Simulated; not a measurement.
# Se4Sb2Cu2, LDA with spin-orbit coupling: a self-consistent calculation at fixed positions

Program: an electronic-structure code (development build), plane waves with its own PAW datasets. The cell is a known structure type with other elements put in, then strained and with its atoms displaced. It was generated, and needn't be a real material.

## Input

Lengths are in Å, energies in eV and positions fractional. Keys for the starting density, mixing and convergence are left out.

```yaml
crystal:
  lattice:
    - [4.046705, -0.049554, -0.002998]
    - [-0.053348, 4.23861, -0.030351]
    - [-0.008608, -0.080935, 11.658667]
  atoms:
    - { symbol: Se, position: [0.972565, 0.449792, 0.267993] }
    - { symbol: Se, position: [0.487841, 0.552609, 0.784808] }
    - { symbol: Se, position: [0.980024, 0.515887, 0.730701] }
    - { symbol: Se, position: [0.457593, 0.470285, 0.21957] }
    - { symbol: Sb, position: [0.010037, 0.997034, 0.993966] }
    - { symbol: Sb, position: [0.501497, 0.014967, 0.504142] }
    - { symbol: Cu, position: [0.461371, 0.565565, 0.976621], spin: 1, spin_axis: [-0.00074, -0.00694, 0.99998] }
    - { symbol: Cu, position: [0.957652, 0.487114, 0.508351], spin: 1, spin_axis: [-0.00074, -0.00694, 0.99998] }
kpoints:
  mp_grid: { grid: [5, 4, 2], shift: [0.5, 0.5, 0.5] }
magnetization:
  noncollinear: true
  spin_orbit: true
scf:
  occupations: { method: fermi_dirac }
hamiltonian:
  pseudopotentials: { kind: paw_fr }
  xc: lda
basis:
  ecutwfc: 420
```

## Result

- Free energy: -47314.5211 eV per cell, -5914.3151 eV per atom (its zero depends on the PAW datasets)
- Energy extrapolated to zero smearing: -47314.4072 eV per cell
- Valence electrons: 132
- k-points at the start of the run: 40
- Spin: spinor wavefunctions, with every site's spin moment under 0.01 μB

Electrons near each atom are the smooth valence density's integral over a sphere (radii in Å: Se 1.40, Sb 1.40, Cu 1.40). The spheres may overlap, only waves up to 11 Å⁻¹ are summed, and the values aren't ionic charges.

| Atom | Electrons |
|---|---|
| Se 1 | 15.55 |
| Se 2 | 15.65 |
| Se 3 | 15.53 |
| Se 4 | 15.54 |
| Sb 5 | 12.92 |
| Sb 6 | 12.90 |
| Cu 7 | 18.50 |
| Cu 8 | 18.25 |

Long-wave Fourier components of the smooth valence density, as the integral over the cell of the density times exp(-iG·r), in electrons:

| h k l | d, Å | Re | Im |
|---|---|---|---|
| 0 0 1 | 11.658 | 2.50 | 4.51 |
| 0 0 2 | 5.829 | 5.89 | 4.03 |
| 0 1 0 | 4.237 | -59.1 | 3.49 |
| 1 0 0 | 4.046 | 0.09 | -0.74 |
| 0 1 -1 | 4.001 | 11.7 | 12.0 |
| 0 1 1 | 3.965 | -12.8 | 7.31 |
| 0 0 3 | 3.886 | -7.14 | 12.1 |
| 1 0 -1 | 3.824 | -16.2 | -8.45 |
| 1 0 1 | 3.820 | -18.9 | -11.6 |
| 0 1 -2 | 3.451 | 37.1 | 7.27 |
| 0 1 2 | 3.405 | 30.1 | 2.55 |
| 1 0 -2 | 3.326 | -1.70 | 5.77 |
| 1 0 2 | 3.321 | -0.34 | -5.26 |
| 1 -1 0 | 2.963 | -3.31 | 8.98 |

This state isn't known to be the ground state.
